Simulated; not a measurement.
# Sr4Zn4As6P, r2SCAN: a self-consistent calculation at fixed positions

Program: an electronic-structure code (development build), plane waves with its own PAW datasets. The cell is a crystal's, with a point defect. It was generated, and needn't be a real material.

## Input

Lengths are in Å, energies in eV and positions fractional. Keys for the starting density, mixing and convergence are left out.

```yaml
crystal:
  lattice:
    - [-0.009046, 4.271683, -0.004392]
    - [8.00505, -2.152992, -0.219735]
    - [-0.76055, 2.147929, -9.528254]
  atoms:
    - { symbol: Sr, position: [0.265273, 0.862894, 0.331146] }
    - { symbol: Sr, position: [0.731809, 0.130891, 0.664385] }
    - { symbol: Sr, position: [0.400757, 0.736743, 0.949218] }
    - { symbol: Sr, position: [0.617206, 0.266892, 0.048719] }
    - { symbol: Zn, position: [0.035811, 0.764711, 0.686049] }
    - { symbol: Zn, position: [0.967832, 0.233197, 0.31119] }
    - { symbol: Zn, position: [0.417273, 0.471414, 0.647867] }
    - { symbol: Zn, position: [0.582489, 0.530715, 0.347558] }
    - { symbol: As, position: [0.084488, 0.02547, 0.876884] }
    - { symbol: As, position: [0.924636, 0.976996, 0.119962] }
    - { symbol: As, position: [0.158077, 0.50723, 0.201074] }
    - { symbol: As, position: [0.850988, 0.492806, 0.794611] }
    - { symbol: As, position: [0.388329, 0.238077, 0.457987] }
    - { symbol: As, position: [0.603489, 0.763565, 0.538483] }
    - { symbol: P, position: [0.9809, 0.54106, 0.539498] }
kpoints:
  mp_grid: { grid: [5, 3, 2], shift: [0.0, 0.5, 0.5] }
magnetization:
  spin_polarized: false
scf:
  occupations: { method: fermi_dirac }
  lower_state_search: "off"
hamiltonian:
  pseudopotentials: { kind: paw }
  xc: r2scan
basis:
  ecutwfc: 500
```

## Result

- Free energy: -57478.9510 eV per cell, -3831.9301 eV per atom (its zero depends on the PAW datasets)
- Energy extrapolated to zero smearing: -57478.8723 eV per cell
- Valence electrons: 183
- k-points at the start of the run: 15
- Spin: not polarised

Electrons near each atom are the smooth valence density's integral over a sphere (radii in Å: Sr 1.40, Zn 1.40, As 1.40, P 1.39). The spheres may overlap, only waves up to 11 Å⁻¹ are summed, and the values aren't ionic charges.

| Atom | Electrons |
|---|---|
| Sr 1 | 8.12 |
| Sr 2 | 8.11 |
| Sr 3 | 8.06 |
| Sr 4 | 8.04 |
| Zn 5 | 11.64 |
| Zn 6 | 11.33 |
| Zn 7 | 11.58 |
| Zn 8 | 11.35 |
| As 9 | 14.23 |
| As 10 | 14.24 |
| As 11 | 14.28 |
| As 12 | 14.32 |
| As 13 | 14.27 |
| As 14 | 14.29 |
| P 15 | 4.75 |

Long-wave Fourier components of the smooth valence density, as its integral over the cell times exp(-iG·r), in electrons:

| h k l | d, Å | Re | Im |
|---|---|---|---|
| 0 0 1 | 9.543 | -17.3 | 0.80 |
| 0 1 0 | 7.993 | -12.2 | 1.28 |
| 0 1 -1 | 6.289 | 32.4 | -0.68 |
| 0 1 1 | 5.978 | 3.76 | -1.85 |
| 0 0 2 | 4.772 | -11.3 | -2.20 |
| 0 1 -2 | 4.193 | 8.56 | -1.30 |
| 1 -1 1 | 4.051 | 12.6 | -0.85 |
| 1 0 0 | 4.039 | 9.92 | -0.94 |
| 1 -1 0 | 4.025 | 17.7 | -0.07 |
| 1 0 1 | 4.021 | 16.9 | 1.02 |
| 0 1 2 | 4.007 | 30.7 | 2.52 |
| 0 2 0 | 3.997 | 11.0 | -1.79 |
| 0 2 -1 | 3.756 | 25.1 | 0.09 |
| 0 2 1 | 3.620 | 32.2 | 2.37 |

This state isn't known to be the ground state.
